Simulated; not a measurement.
# TlCs2F6Rb, r2SCAN: a self-consistent calculation at fixed positions

Program: an electronic-structure code (development build), plane waves with its own PAW datasets. The cell is a slab in vacuum. It was generated, and needn't be a real material.

## Input

Lengths are in Å, energies in eV and positions fractional. Keys for the starting density, mixing and convergence are left out.

```yaml
crystal:
  lattice:
    - [7.070085, 0.0, 0.0]
    - [3.446967, -6.208242, 0.0]
    - [0.0, 0.0, 15.427866]
  atoms:
    - { symbol: Tl, position: [0.589037, 0.62309, 0.13934] }
    - { symbol: Cs, position: [0.284869, 0.296329, 0.069215] }
    - { symbol: Cs, position: [0.928247, 0.943707, 0.248803] }
    - { symbol: F, position: [0.469638, 0.416784, 0.250317] }
    - { symbol: F, position: [0.272144, 0.79359, 0.04169] }
    - { symbol: F, position: [0.772255, 0.805958, 0.041938] }
    - { symbol: F, position: [0.977247, 0.41993, 0.263079] }
    - { symbol: F, position: [0.795354, 0.266827, 0.038307] }
    - { symbol: F, position: [0.431075, 0.971068, 0.242154] }
    - { symbol: Rb, position: [0.296878, 0.298268, 0.334972] }
kpoints:
  mp_grid: { grid: [3, 3, 1], shift: [0.5, 0.5, 0.0] }
magnetization:
  spin_polarized: false
scf:
  occupations: { method: fermi_dirac }
  lower_state_search: "off"
hamiltonian:
  pseudopotentials: { kind: paw }
  xc: r2scan
basis:
  ecutwfc: 500
```

## Result

- Free energy: -30969.0298 eV per cell, -3096.9030 eV per atom (its zero depends on the PAW datasets)
- Energy extrapolated to zero smearing: -30969.0115 eV per cell
- Valence electrons: 82
- k-points at the start of the run: 5
- Spin: not polarised

Electrons near each atom are the smooth valence density's integral over a sphere (radii in Å: Tl 1.40, Cs 1.40, F 0.96, Rb 1.40). The spheres may overlap, only waves up to 11 Å⁻¹ are summed, and the values aren't ionic charges.

| Atom | Electrons |
|---|---|
| Tl 1 | 10.82 |
| Cs 2 | 6.66 |
| Cs 3 | 6.65 |
| F 4 | 6.67 |
| F 5 | 6.55 |
| F 6 | 6.54 |
| F 7 | 6.66 |
| F 8 | 6.53 |
| F 9 | 6.64 |
| Rb 10 | 7.63 |

Long-wave Fourier components of the smooth valence density, as its integral over the cell times exp(-iG·r), in electrons:

| h k l | d, Å | Re | Im |
|---|---|---|---|
| 0 0 1 | 15.428 | 31.8 | -55.3 |
| 0 0 2 | 7.714 | -11.0 | -19.7 |
| 0 1 0 | 6.208 | -7.23 | -2.73 |
| 1 0 0 | 6.181 | -10.8 | -1.29 |
| 1 1 0 | 6.106 | -3.95 | -4.21 |
| 0 1 1 | 5.759 | -5.36 | 15.4 |
| 0 1 -1 | 5.759 | 3.22 | 2.18 |
| 1 0 1 | 5.738 | -7.70 | 16.5 |
| 1 0 -1 | 5.738 | -1.76 | -1.57 |
| 1 1 1 | 5.678 | 3.40 | -2.05 |
| 1 1 -1 | 5.678 | 8.65 | -12.8 |
| 0 0 3 | 5.143 | 14.6 | 1.19 |
| 0 1 2 | 4.837 | 15.4 | 9.49 |
| 0 1 -2 | 4.837 | -7.99 | 3.76 |

This state isn't known to be the ground state.
